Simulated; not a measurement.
# Ni2Tb6, PBE: a self-consistent calculation at fixed positions

Program: an electronic-structure code (development build), plane waves with its own PAW datasets. The cell is a known structure type with other elements put in, at an estimated volume. It was generated, and needn't be a real material.

## Input

Lengths are in Å, energies in eV and positions fractional. Keys for the starting density, mixing and convergence are left out.

```yaml
crystal:
  lattice:
    - [0.0, -3.54322518, 5.20330611]
    - [2.89068458, -2.04898369, -5.20330611]
    - [3.96389243, 2.04898369, 5.20330611]
  atoms:
    - { symbol: Ni, position: [0.0, 0.0, 0.0], spin: 2.0 }
    - { symbol: Ni, position: [0.5, 0.5, 0.5], spin: -2.0 }
    - { symbol: Tb, position: [0.4, 0.9, 0.75], spin: 6.0 }
    - { symbol: Tb, position: [0.1, 0.25, 0.75], spin: -6.0 }
    - { symbol: Tb, position: [0.75, 0.6, 0.75], spin: 6.0 }
    - { symbol: Tb, position: [0.6, 0.1, 0.25], spin: -6.0 }
    - { symbol: Tb, position: [0.9, 0.75, 0.25], spin: 6.0 }
    - { symbol: Tb, position: [0.25, 0.4, 0.25], spin: -6.0 }
kpoints:
  mp_grid: { grid: [4, 4, 3], shift: [0.5, 0.5, 0.0] }
magnetization:
  spin_polarized: true
scf:
  occupations: { method: methfessel_paxton, width: 0.0181 }
hamiltonian:
  pseudopotentials: { kind: paw }
  xc: pbe
basis:
  ecutwfc: 420
```

## Result

- Free energy: -71340.8044 eV per cell, -8917.6005 eV per atom (its zero depends on the PAW datasets)
- Energy extrapolated to zero smearing: -71340.8044 eV per cell
- Valence electrons: 150
- k-points at the start of the run: 24
- Spin: collinear
- Total spin moment of the cell: about 0.0 μB

Electrons near each atom are the smooth valence density's integral over a sphere (radii in Å: Ni 1.38, Tb 1.40). The spheres may overlap, only waves up to 11 Å⁻¹ are summed, and the values aren't ionic charges. The spin moments are the program's own, from other spheres that don't overlap.

| Atom | Electrons | Spin moment, μB |
|---|---|---|
| Ni 1 | 18.22 | 0.00 |
| Ni 2 | 18.22 | 0.00 |
| Tb 3 | 16.94 | 5.81 |
| Tb 4 | 16.93 | -5.80 |
| Tb 5 | 16.93 | 5.81 |
| Tb 6 | 16.94 | -5.81 |
| Tb 7 | 16.93 | 5.80 |
| Tb 8 | 16.93 | -5.81 |

Long-wave Fourier components of the smooth valence density, as its integral over the cell times exp(-iG·r), in electrons:

| h k l | d, Å | Re | Im |
|---|---|---|---|
| 1 0 1 | 4.622 | 37.1 | 0.00 |
| 1 -1 0 | 4.622 | 37.1 | 0.00 |
| 0 1 -1 | 4.622 | 37.1 | 0.00 |
| 1 0 -1 | 3.404 | 24.5 | -0.01 |
| 0 1 1 | 3.404 | 24.5 | 0.00 |
| 1 -1 2 | 3.404 | 24.5 | -0.01 |
| 1 1 0 | 3.148 | -7.36 | 0.00 |
| 2 -1 1 | 3.148 | -7.36 | -0.01 |
| 1 -2 1 | 3.148 | -7.36 | 0.00 |
| 0 0 2 | 2.906 | -40.5 | 0.00 |
| 2 -1 0 | 2.768 | 55.5 | 0.01 |
| 1 1 1 | 2.768 | 55.5 | 0.00 |
| 1 1 -1 | 2.768 | -55.5 | 0.00 |
| 1 -2 0 | 2.768 | -55.5 | 0.00 |

A later search on this cell and these settings reached a state 3.3 meV per atom lower, so the state above isn't the ground state. An open f shell has many self-consistent states, and a run often ends in a higher one.
